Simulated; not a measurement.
# B6Pu, PBE: a self-consistent calculation at fixed positions

Program: an electronic-structure code (development build), plane waves with its own PAW datasets. The cell matches entry 2310112 of the Crystallography Open Database, at 1.031 times its volume per atom.

## Input

Lengths are in Å, energies in eV and positions fractional. Keys for the starting density, mixing and convergence are left out.

```yaml
crystal:
  lattice:
    - [4.18240571, 0.0, 0.0]
    - [0.0, 4.18240571, 0.0]
    - [0.0, 0.0, 4.18240571]
  atoms:
    - { symbol: B, position: [0.207, 0.5, 0.5] }
    - { symbol: B, position: [0.5, 0.207, 0.5] }
    - { symbol: B, position: [0.793, 0.5, 0.5] }
    - { symbol: B, position: [0.5, 0.793, 0.5] }
    - { symbol: B, position: [0.5, 0.5, 0.207] }
    - { symbol: B, position: [0.5, 0.5, 0.793] }
    - { symbol: Pu, position: [0.0, 0.0, 0.0] }
kpoints:
  mp_grid: { grid: [4, 4, 4], shift: [0.5, 0.5, 0.5] }
magnetization:
  spin_polarized: true
scf:
  occupations: { method: gaussian, width: 0.0829 }
hamiltonian:
  pseudopotentials: { kind: paw }
  xc: pbe
basis:
  ecutwfc: 420
```

## Result

- Free energy: -16009.7785 eV per cell, -2287.1112 eV per atom (its zero depends on the PAW datasets)
- Energy extrapolated to zero smearing: -16009.7675 eV per cell
- Valence electrons: 34
- k-points at the start of the run: 4
- Spin: collinear
- Total spin moment of the cell: about 5.3 μB

Electrons near each atom are the smooth valence density's integral over a sphere (radii in Å: B 1.15, Pu 1.40). The spheres may overlap, only waves up to 11 Å⁻¹ are summed, and the values aren't ionic charges. The spin moments are the program's own, from other spheres that don't overlap.

| Atom | Electrons | Spin moment, μB |
|---|---|---|
| B 1 | 3.58 | -0.01 |
| B 2 | 3.58 | -0.01 |
| B 3 | 3.58 | -0.01 |
| B 4 | 3.58 | -0.01 |
| B 5 | 3.58 | -0.01 |
| B 6 | 3.58 | -0.01 |
| Pu 7 | 13.18 | 5.04 |

Long-wave Fourier components of the smooth valence density, as the integral over the cell of the density times exp(-iG·r), in electrons:

| h k l | d, Å | Re | Im |
|---|---|---|---|
| 0 0 1 | 4.182 | 3.32 | 0.00 |
| 0 1 0 | 4.182 | 3.32 | 0.00 |
| 1 0 0 | 4.182 | 3.32 | 0.00 |
| 0 1 1 | 2.957 | 8.62 | 0.00 |
| 0 1 -1 | 2.957 | 8.62 | 0.00 |
| 1 0 1 | 2.957 | 8.62 | 0.00 |
| 1 0 -1 | 2.957 | 8.62 | 0.00 |
| 1 1 0 | 2.957 | 8.62 | 0.00 |
| 1 -1 0 | 2.957 | 8.62 | 0.00 |
| 1 1 1 | 2.415 | 6.95 | 0.00 |
| 1 1 -1 | 2.415 | 6.95 | 0.00 |
| 1 -1 1 | 2.415 | 6.95 | 0.00 |
| 1 -1 -1 | 2.415 | 6.95 | 0.00 |
| 0 0 2 | 2.091 | 5.50 | 0.00 |

This state isn't known to be the ground state. An open f shell has many self-consistent states, and a run often ends in a higher one.
